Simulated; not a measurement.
# CrKS2O8, a composed functional: a self-consistent calculation at fixed positions

Program: an electronic-structure code (development build), plane waves with its own PAW datasets. The cell is a known structure type with other elements put in, at an estimated volume. It was generated, and needn't be a real material.

## Input

Lengths are in Å, energies in eV and positions fractional. Keys for the starting density, mixing and convergence are left out.

```yaml
crystal:
  lattice:
    - [4.08384087, 2.58145672, 0.0]
    - [4.08384087, -2.58145672, 0.0]
    - [0.6741239, 0.0, -7.86330807]
  atoms:
    - { symbol: Cr, position: [0.0, 0.0, 0.0] }
    - { symbol: K, position: [0.0, 0.0, 0.5] }
    - { symbol: S, position: [0.3701, 0.3701, 0.798] }
    - { symbol: S, position: [0.6299, 0.6299, 0.202] }
    - { symbol: O, position: [0.2371, 0.2371, 0.9374] }
    - { symbol: O, position: [0.7629, 0.7629, 0.0626] }
    - { symbol: O, position: [0.3128, 0.3128, 0.6298] }
    - { symbol: O, position: [0.6872, 0.6872, 0.3702] }
    - { symbol: O, position: [0.7066, 0.2416, 0.8193] }
    - { symbol: O, position: [0.7584, 0.2934, 0.1807] }
    - { symbol: O, position: [0.2934, 0.7584, 0.1807] }
    - { symbol: O, position: [0.2416, 0.7066, 0.8193] }
kpoints:
  mp_grid: { grid: [4, 4, 3], shift: [0.0, 0.0, 0.0] }
magnetization:
  spin_polarized: false
scf:
  occupations: { method: gaussian, width: 0.0433 }
  lower_state_search: "off"
hamiltonian:
  pseudopotentials: { kind: paw }
  xc: { exchange: { slater: 0.52, rpbe: 0.48 }, correlation: pbe }
basis:
  ecutwfc: 420
```

## Result

- Free energy: -11063.4348 eV per cell, -921.9529 eV per atom (its zero depends on the PAW datasets)
- Energy extrapolated to zero smearing: -11063.4257 eV per cell
- Valence electrons: 83
- k-points at the start of the run: 17
- Spin: not polarised

Electrons near each atom are the smooth valence density's integral over a sphere (radii in Å: Cr 1.40, K 1.40, S 1.32, O 0.95). The spheres may overlap, only waves up to 11 Å⁻¹ are summed, and the values aren't ionic charges.

| Atom | Electrons |
|---|---|
| Cr 1 | 13.89 |
| K 2 | 7.81 |
| S 3 | 10.24 |
| S 4 | 10.24 |
| O 5 | 5.95 |
| O 6 | 5.95 |
| O 7 | 5.93 |
| O 8 | 5.93 |
| O 9 | 5.93 |
| O 10 | 5.93 |
| O 11 | 5.93 |
| O 12 | 5.93 |

Long-wave Fourier components of the smooth valence density, as its integral over the cell times exp(-iG·r), in electrons:

| h k l | d, Å | Re | Im |
|---|---|---|---|
| 0 0 1 | 7.863 | 20.4 | 0.00 |
| 0 1 0 | 4.360 | 7.21 | 0.00 |
| 1 0 0 | 4.360 | 7.21 | 0.00 |
| 1 1 0 | 4.069 | 18.7 | 0.00 |
| 0 0 2 | 3.932 | 4.91 | 0.00 |
| 0 1 1 | 3.889 | 21.2 | 0.00 |
| 1 0 1 | 3.889 | 21.2 | 0.00 |
| 1 1 1 | 3.747 | -8.17 | 0.00 |
| 0 1 -1 | 3.741 | -9.49 | 0.00 |
| 1 0 -1 | 3.741 | -9.49 | 0.00 |
| 1 1 -1 | 3.494 | 23.2 | 0.00 |
| 0 1 2 | 2.989 | 18.7 | 0.00 |
| 1 0 2 | 2.989 | 18.7 | 0.00 |
| 1 1 2 | 2.956 | -1.64 | 0.00 |

This state isn't known to be the ground state.
